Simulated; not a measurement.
# GeAg2S4Ba, RPBE: a self-consistent calculation at fixed positions

Program: an electronic-structure code (development build), plane waves with its own PAW datasets. The cell is a known structure type with other elements put in, at an estimated volume, with no exact symmetry. It was generated, and needn't be a real material.

## Input

Lengths are in Å, energies in eV and positions fractional. Keys for the starting density, mixing and convergence are left out.

```yaml
crystal:
  lattice:
    - [-3.55338522, 3.32606022, 3.89274845]
    - [3.4508996, -3.43182255, 3.89553952]
    - [3.49521197, 3.3736493, -3.98282504]
  atoms:
    - { symbol: Ge, position: [0.474807, 0.51686, 0.000865] }
    - { symbol: Ag, position: [0.73491, 0.256753, 0.536849] }
    - { symbol: Ag, position: [0.257685, 0.719689, 0.490372] }
    - { symbol: S, position: [0.520086, 0.519779, 0.343071] }
    - { symbol: S, position: [0.508789, 0.883245, 0.036856] }
    - { symbol: S, position: [0.170701, 0.175244, 0.661631] }
    - { symbol: S, position: [0.852746, 0.456996, 0.003818] }
    - { symbol: Ba, position: [0.022264, 0.013876, 0.029751] }
kpoints:
  mp_grid: { grid: [4, 4, 4], shift: [0.0, 0.0, 0.5] }
magnetization:
  spin_polarized: false
scf:
  occupations: { method: fermi_dirac }
  lower_state_search: "off"
hamiltonian:
  pseudopotentials: { kind: paw }
  xc: rpbe
basis:
  ecutwfc: 420
```

## Result

- Free energy: -29083.7923 eV per cell, -3635.4740 eV per atom (its zero depends on the PAW datasets)
- Energy extrapolated to zero smearing: -29083.7922 eV per cell
- Valence electrons: 86
- k-points at the start of the run: 32
- Spin: not polarised

Electrons near each atom are the smooth valence density's integral over a sphere (radii in Å: Ge 1.40, Ag 1.40, S 1.32, Ba 1.40). The spheres may overlap, only waves up to 11 Å⁻¹ are summed, and the values aren't ionic charges.

| Atom | Electrons |
|---|---|
| Ge 1 | 13.83 |
| Ag 2 | 18.08 |
| Ag 3 | 18.01 |
| S 4 | 5.63 |
| S 5 | 5.47 |
| S 6 | 5.61 |
| S 7 | 5.43 |
| Ba 8 | 7.36 |

Long-wave Fourier components of the smooth valence density, as the integral over the cell of the density times exp(-iG·r), in electrons:

| h k l | d, Å | Re | Im |
|---|---|---|---|
| 1 0 -1 | 5.250 | -2.59 | -1.80 |
| 0 1 -1 | 5.147 | -10.7 | 0.37 |
| 0 1 0 | 5.116 | -12.6 | -1.32 |
| 1 0 0 | 5.010 | -11.7 | -2.36 |
| 1 -1 0 | 4.863 | -11.6 | 4.89 |
| 0 0 1 | 4.779 | -9.72 | 0.44 |
| 1 1 -1 | 3.892 | -19.2 | -4.35 |
| 1 -1 -1 | 3.472 | 31.6 | 3.79 |
| 1 -1 1 | 3.349 | 33.1 | -1.29 |
| 1 1 -2 | 3.075 | 36.3 | 0.00 |
| 0 2 -1 | 3.041 | 37.7 | 13.3 |
| 2 0 -1 | 3.036 | 36.7 | 13.9 |
| 1 1 0 | 2.964 | 35.7 | -4.66 |
| 2 -1 -1 | 2.894 | -14.4 | -10.7 |

This state isn't known to be the ground state.
